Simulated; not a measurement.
# Sn4Ge2As4, r2SCAN: a self-consistent calculation at fixed positions

Program: an electronic-structure code (development build), plane waves with its own PAW datasets. The cell is a known structure type with other elements put in, then strained and with its atoms displaced. It was generated, and needn't be a real material.

## Input

Lengths are in Å, energies in eV and positions fractional. Keys for the starting density, mixing and convergence are left out.

```yaml
crystal:
  lattice:
    - [-0.000621, -0.025903, 6.190739]
    - [6.262855, -3.287796, 3.10864]
    - [6.297093, 3.351376, -3.1099]
  atoms:
    - { symbol: Sn, position: [0.361127, 0.042762, 0.672827] }
    - { symbol: Sn, position: [0.657027, 0.967181, 0.339047] }
    - { symbol: Sn, position: [0.090753, 0.72887, 0.006738] }
    - { symbol: Sn, position: [0.80572, 0.322849, 0.972767] }
    - { symbol: Ge, position: [0.287577, 0.518455, 0.474139] }
    - { symbol: Ge, position: [0.742231, 0.559214, 0.457] }
    - { symbol: As, position: [0.352275, 0.773607, 0.428313] }
    - { symbol: As, position: [0.618168, 0.259422, 0.549724] }
    - { symbol: As, position: [0.137501, 0.46, 0.781051] }
    - { symbol: As, position: [0.816228, 0.568361, 0.213265] }
kpoints:
  mp_grid: { grid: [4, 3, 3], shift: [0.0, 0.0, 0.5] }
magnetization:
  spin_polarized: false
scf:
  occupations: { method: fermi_dirac }
  lower_state_search: "off"
hamiltonian:
  pseudopotentials: { kind: paw }
  xc: r2scan
basis:
  ecutwfc: 500
```

## Result

- Free energy: -52209.6402 eV per cell, -5220.9640 eV per atom (its zero depends on the PAW datasets)
- Energy extrapolated to zero smearing: -52209.5666 eV per cell
- Valence electrons: 144
- k-points at the start of the run: 19
- Spin: not polarised

Electrons near each atom are the smooth valence density's integral over a sphere (radii in Å: Sn 1.40, Ge 1.40, As 1.40). The spheres may overlap, only waves up to 11 Å⁻¹ are summed, and the values aren't ionic charges.

| Atom | Electrons |
|---|---|
| Sn 1 | 12.02 |
| Sn 2 | 12.05 |
| Sn 3 | 12.04 |
| Sn 4 | 11.97 |
| Ge 5 | 14.19 |
| Ge 6 | 13.78 |
| As 7 | 14.53 |
| As 8 | 14.71 |
| As 9 | 14.01 |
| As 10 | 14.31 |

Long-wave Fourier components of the smooth valence density, as its integral over the cell times exp(-iG·r), in electrons:

| h k l | d, Å | Re | Im |
|---|---|---|---|
| 0 1 1 | 6.280 | 26.3 | -0.32 |
| 0 0 1 | 5.876 | -31.7 | -4.96 |
| 0 1 0 | 5.827 | -31.6 | 8.42 |
| 1 0 -1 | 5.553 | 13.6 | 1.84 |
| 1 1 0 | 5.552 | -6.40 | 2.23 |
| 1 1 -1 | 4.538 | 8.23 | 1.91 |
| 1 0 0 | 4.500 | -6.88 | 5.62 |
| 1 0 -2 | 3.691 | -8.91 | 2.47 |
| 1 1 1 | 3.670 | -10.3 | -1.80 |
| 1 2 0 | 3.666 | 5.18 | -1.98 |
| 1 -1 -1 | 3.646 | -0.25 | -0.87 |
| 0 1 2 | 3.554 | -27.4 | -4.25 |
| 0 2 1 | 3.521 | -25.2 | 8.46 |
| 1 -1 -2 | 3.468 | 17.6 | -2.90 |

This state isn't known to be the ground state.
